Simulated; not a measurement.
# Fe3, a composed functional +U: a self-consistent calculation at fixed positions

Program: an electronic-structure code (development build), plane waves with its own PAW datasets. The cell is a crystal's, with a point defect. It was generated, and needn't be a real material.

## Input

Lengths are in Å, energies in eV and positions fractional. Keys for the starting density, mixing and convergence are left out.

```yaml
crystal:
  lattice:
    - [3.725202, 0.023371, -0.001314]
    - [0.023371, 3.647791, -0.03174]
    - [-0.001314, -0.03174, 3.823285]
  atoms:
    - { symbol: Fe, position: [0.936829, 0.530748, 0.421057] }
    - { symbol: Fe, position: [0.467868, 0.987771, 0.495858] }
    - { symbol: Fe, position: [0.494133, 0.481635, 0.989484] }
kpoints:
  mp_grid: { grid: [5, 5, 5], shift: [0.0, 0.0, 0.5] }
magnetization:
  spin_polarized: false
scf:
  occupations: { method: fermi_dirac }
  lower_state_search: "off"
hamiltonian:
  pseudopotentials: { kind: paw }
  xc: { exchange: { rpw86: 0.88, rpbe: 0.12 }, correlation: vwn5 }
  hubbard:
    projectors: all-electron-ortho-atomic
    sites: [{ species: Fe, l: d, u_eff: 5.98 }]
basis:
  ecutwfc: 420
```

## Result

- Free energy: -13577.7831 eV per cell, -4525.9277 eV per atom (its zero depends on the PAW datasets)
- Energy extrapolated to zero smearing: -13577.7468 eV per cell
- Valence electrons: 48
- k-points at the start of the run: 63
- Spin: not polarised

Electrons near each atom are the smooth valence density's integral over a sphere (radii in Å: Fe 1.40). The spheres may overlap, only waves up to 11 Å⁻¹ are summed, and the values aren't ionic charges.

| Atom | Electrons |
|---|---|
| Fe 1 | 15.46 |
| Fe 2 | 15.41 |
| Fe 3 | 15.44 |

Eigenvalues of the Hubbard occupation matrices (for one spin):

- Fe 1 3d: 0.12 0.36 0.96 0.97 0.99
- Fe 2 3d: 0.14 0.32 0.97 0.97 0.99
- Fe 3 3d: 0.12 0.39 0.96 0.97 0.99

Long-wave Fourier components of the smooth valence density, as its integral over the cell times exp(-iG·r), in electrons:

| h k l | d, Å | Re | Im |
|---|---|---|---|
| 0 0 1 | 3.823 | -11.3 | -5.61 |
| 1 0 0 | 3.725 | -13.4 | 1.91 |
| 0 1 0 | 3.647 | -12.3 | 1.95 |
| 1 0 -1 | 2.669 | -10.7 | 3.20 |
| 1 0 1 | 2.667 | -6.83 | -6.95 |
| 0 1 -1 | 2.662 | -13.0 | -7.89 |
| 1 1 0 | 2.623 | -9.94 | -3.44 |
| 0 1 1 | 2.617 | -10.7 | 0.18 |
| 1 -1 0 | 2.590 | -8.52 | -7.91 |
| 1 1 -1 | 2.175 | 26.8 | 0.43 |
| 1 -1 1 | 2.156 | 22.3 | 9.27 |
| 1 1 1 | 2.150 | 24.4 | 10.5 |
| 1 -1 -1 | 2.132 | 26.9 | 0.43 |
| 0 0 2 | 1.911 | 20.4 | 8.21 |

A later search on this cell and these settings reached a state 93 meV per atom lower, so the state above isn't the ground state.
